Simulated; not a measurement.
# Cl6PtK2, a composed functional: a self-consistent calculation at fixed positions

Program: an electronic-structure code (development build), plane waves with its own PAW datasets. The cell is a known structure type with other elements put in, then strained and with its atoms displaced. It was generated, and needn't be a real material.

## Input

Lengths are in Å, energies in eV and positions fractional. Keys for the starting density, mixing and convergence are left out.

```yaml
crystal:
  lattice:
    - [6.743043, -0.148551, 0.001026]
    - [-3.500171, 5.603262, -0.188074]
    - [0.000827, -0.174464, 5.405117]
  atoms:
    - { symbol: Cl, position: [0.153958, 0.861028, 0.247622] }
    - { symbol: Cl, position: [0.148594, 0.296416, 0.254017] }
    - { symbol: Cl, position: [0.704634, 0.847923, 0.245425] }
    - { symbol: Cl, position: [0.845423, 0.148501, 0.747835] }
    - { symbol: Cl, position: [0.312551, 0.1596, 0.748047] }
    - { symbol: Cl, position: [0.851018, 0.699687, 0.75435] }
    - { symbol: Pt, position: [0.993099, 0.990201, 0.006922] }
    - { symbol: K, position: [0.331824, 0.664343, 0.73869] }
    - { symbol: K, position: [0.667398, 0.338717, 0.255032] }
kpoints:
  mp_grid: { grid: [3, 3, 4], shift: [0.0, 0.5, 0.0] }
magnetization:
  spin_polarized: false
scf:
  occupations: { method: fermi_dirac, width: 0.0474 }
  lower_state_search: "off"
hamiltonian:
  pseudopotentials: { kind: paw }
  xc: { exchange: { pbe: 0.27, b88: 0.73 }, correlation: vwn5 }
basis:
  ecutwfc: 420
```

## Result

- Free energy: -22377.7999 eV per cell, -2486.4222 eV per atom (its zero depends on the PAW datasets)
- Energy extrapolated to zero smearing: -22377.7999 eV per cell
- Valence electrons: 78
- k-points at the start of the run: 19
- Spin: not polarised

Electrons near each atom are the smooth valence density's integral over a sphere (radii in Å: Cl 1.28, Pt 1.40, K 1.40). The spheres may overlap, only waves up to 11 Å⁻¹ are summed, and the values aren't ionic charges.

| Atom | Electrons |
|---|---|
| Cl 1 | 6.43 |
| Cl 2 | 6.58 |
| Cl 3 | 6.51 |
| Cl 4 | 6.34 |
| Cl 5 | 6.34 |
| Cl 6 | 6.65 |
| Pt 7 | 18.09 |
| K 8 | 7.82 |
| K 9 | 7.83 |

Long-wave Fourier components of the smooth valence density, as the integral over the cell of the density times exp(-iG·r), in electrons:

| h k l | d, Å | Re | Im |
|---|---|---|---|
| 1 -1 0 | 5.870 | 18.8 | -0.78 |
| 1 0 0 | 5.638 | 17.6 | 0.86 |
| 0 1 0 | 5.516 | 17.6 | 0.53 |
| 0 0 1 | 5.396 | 14.5 | -0.60 |
| 1 -1 1 | 4.040 | 8.88 | -1.95 |
| 0 1 -1 | 3.991 | 17.6 | 2.06 |
| 1 0 -1 | 3.969 | 9.05 | 2.12 |
| 1 -1 -1 | 3.908 | 17.7 | 0.67 |
| 1 0 1 | 3.831 | 17.1 | 0.00 |
| 0 1 1 | 3.736 | 8.64 | 0.15 |
| 2 -1 0 | 3.369 | 15.3 | 0.78 |
| 1 -2 0 | 3.291 | 15.2 | -1.04 |
| 1 1 0 | 3.168 | 14.5 | 1.40 |
| 2 -2 0 | 2.935 | -4.46 | -0.71 |

This state isn't known to be the ground state.
